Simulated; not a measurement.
# O8Bi2Cu6, PBE: a self-consistent calculation at fixed positions

Program: an electronic-structure code (development build), plane waves with its own PAW datasets. The cell is a known structure type with other elements put in, at an estimated volume. It was generated, and needn't be a real material.

## Input

Lengths are in Å, energies in eV and positions fractional. Keys for the starting density, mixing and convergence are left out.

```yaml
crystal:
  lattice:
    - [5.503259, 0.0, 0.0]
    - [0.0, 6.276584, 0.0]
    - [-1.79685, 0.0, 4.990934]
  atoms:
    - { symbol: O, position: [0.203, 0.103, 0.0] }
    - { symbol: O, position: [0.797, 0.103, 0.5] }
    - { symbol: O, position: [0.797, 0.897, 0.0] }
    - { symbol: O, position: [0.203, 0.897, 0.5] }
    - { symbol: Bi, position: [0.0, 0.136, 0.25] }
    - { symbol: Bi, position: [0.0, 0.864, 0.75] }
    - { symbol: O, position: [0.232, 0.342, 0.471] }
    - { symbol: O, position: [0.768, 0.342, 0.029] }
    - { symbol: O, position: [0.768, 0.658, 0.529] }
    - { symbol: O, position: [0.232, 0.658, 0.971] }
    - { symbol: Cu, position: [0.0, 0.619, 0.25] }
    - { symbol: Cu, position: [0.0, 0.381, 0.75] }
    - { symbol: Cu, position: [0.5, 0.874, 0.25] }
    - { symbol: Cu, position: [0.5, 0.126, 0.75] }
    - { symbol: Cu, position: [0.5, 0.394, 0.25] }
    - { symbol: Cu, position: [0.5, 0.606, 0.75] }
kpoints:
  mp_grid: { grid: [4, 3, 4], shift: [0.5, 0.0, 0.0] }
magnetization:
  spin_polarized: false
scf:
  occupations: { method: fermi_dirac }
  lower_state_search: "off"
hamiltonian:
  pseudopotentials: { kind: paw }
  xc: pbe
basis:
  ecutwfc: 420
```

## Result

- Free energy: -69064.4594 eV per cell, -4316.5287 eV per atom (its zero depends on the PAW datasets)
- Energy extrapolated to zero smearing: -69064.3846 eV per cell
- Valence electrons: 192
- k-points at the start of the run: 16
- Spin: not polarised

Electrons near each atom are the smooth valence density's integral over a sphere (radii in Å: O 0.95, Bi 1.40, Cu 1.40). The spheres may overlap, only waves up to 11 Å⁻¹ are summed, and the values aren't ionic charges.

| Atom | Electrons |
|---|---|
| O 1 | 5.78 |
| O 2 | 5.78 |
| O 3 | 5.78 |
| O 4 | 5.78 |
| Bi 5 | 14.00 |
| Bi 6 | 14.00 |
| O 7 | 5.74 |
| O 8 | 5.74 |
| O 9 | 5.74 |
| O 10 | 5.74 |
| Cu 11 | 18.53 |
| Cu 12 | 18.53 |
| Cu 13 | 18.48 |
| Cu 14 | 18.48 |
| Cu 15 | 18.31 |
| Cu 16 | 18.31 |

Long-wave Fourier components of the smooth valence density, as its integral over the cell times exp(-iG·r), in electrons:

| h k l | d, Å | Re | Im |
|---|---|---|---|
| 0 1 0 | 6.277 | -6.90 | 0.00 |
| 1 0 0 | 5.178 | -2.41 | 0.00 |
| 1 1 0 | 3.994 | -4.46 | 0.00 |
| 1 -1 0 | 3.994 | -4.46 | 0.00 |
| 0 1 1 | 3.906 | 7.02 | 0.00 |
| 0 1 -1 | 3.906 | -7.02 | 0.00 |
| 1 1 -1 | 3.613 | 0.62 | 0.00 |
| 1 -1 -1 | 3.613 | -0.62 | 0.00 |
| 0 2 0 | 3.138 | 4.26 | 0.00 |
| 1 1 1 | 2.784 | 9.45 | 0.00 |
| 1 -1 1 | 2.784 | -9.45 | 0.00 |
| 1 2 0 | 2.684 | -5.37 | 0.00 |
| 1 -2 0 | 2.684 | -5.37 | 0.00 |
| 0 2 1 | 2.657 | 16.0 | 0.00 |

This state isn't known to be the ground state.
